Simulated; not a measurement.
# AgBi2Ce, PBE0: a self-consistent calculation at fixed positions

Program: an electronic-structure code (development build), plane waves with its own PAW datasets. The cell is a known structure type with other elements put in, at an estimated volume. It was generated, and needn't be a real material.

## Input

Lengths are in Å, energies in eV and positions fractional. Keys for the starting density, mixing and convergence are left out.

```yaml
crystal:
  lattice:
    - [0.0, 3.55741, 3.55741]
    - [3.55741, 0.0, 3.55741]
    - [3.55741, 3.55741, 0.0]
  atoms:
    - { symbol: Ag, position: [0.0, 0.0, 0.0] }
    - { symbol: Bi, position: [0.25, 0.25, 0.25] }
    - { symbol: Bi, position: [0.75, 0.75, 0.75] }
    - { symbol: Ce, position: [0.5, 0.5, 0.5] }
kpoints:
  mp_grid: { grid: [3, 3, 3], shift: [0, 0, 0] }
magnetization:
  spin_polarized: false
scf:
  occupations: { method: fermi_dirac }
hamiltonian:
  pseudopotentials: { kind: paw }
  xc: pbe0
basis:
  ecutwfc: 420
```

## Result

The hybrid ran on the mesh above. Its free energy and density were then corrected to a 5×5×5 mesh, by adding the change that a PBE run showed between the two meshes.

- Free energy: -38964.9472 eV per cell, -9741.2368 eV per atom (its zero depends on the PAW datasets)
- Valence electrons: 61
- k-points at the start of the run: 4
- Spin: not polarised

Electrons near each atom are the smooth valence density's integral over a sphere (radii in Å: Ag 1.40, Bi 1.40, Ce 1.40). The spheres may overlap, only waves up to 11 Å⁻¹ are summed, and the values aren't ionic charges.

| Atom | Electrons |
|---|---|
| Ag 1 | 18.10 |
| Bi 2 | 13.10 |
| Bi 3 | 13.10 |
| Ce 4 | 9.51 |

Long-wave Fourier components of the smooth valence density, as the integral over the cell of the density times exp(-iG·r), in electrons:

| h k l | d, Å | Re | Im |
|---|---|---|---|
| 1 1 1 | 4.108 | 8.19 | 0.00 |
| 0 0 1 | 4.108 | 8.19 | 0.00 |
| 0 1 0 | 4.108 | 8.19 | 0.00 |
| 1 0 0 | 4.108 | 8.19 | 0.00 |
| 0 1 1 | 3.557 | 1.21 | 0.00 |
| 1 0 1 | 3.557 | 1.21 | 0.00 |
| 1 1 0 | 3.557 | 1.21 | 0.00 |
| 1 1 2 | 2.515 | 26.7 | 0.00 |
| 1 2 1 | 2.515 | 26.7 | 0.00 |
| 1 -1 0 | 2.515 | 26.7 | 0.00 |
| 2 1 1 | 2.515 | 26.7 | 0.00 |
| 0 1 -1 | 2.515 | 26.7 | 0.00 |
| 1 0 -1 | 2.515 | 26.7 | 0.00 |
| 0 1 2 | 2.145 | 7.27 | 0.00 |

This state isn't known to be the ground state. Spin polarisation was switched off, and a magnetic state may lie much lower.
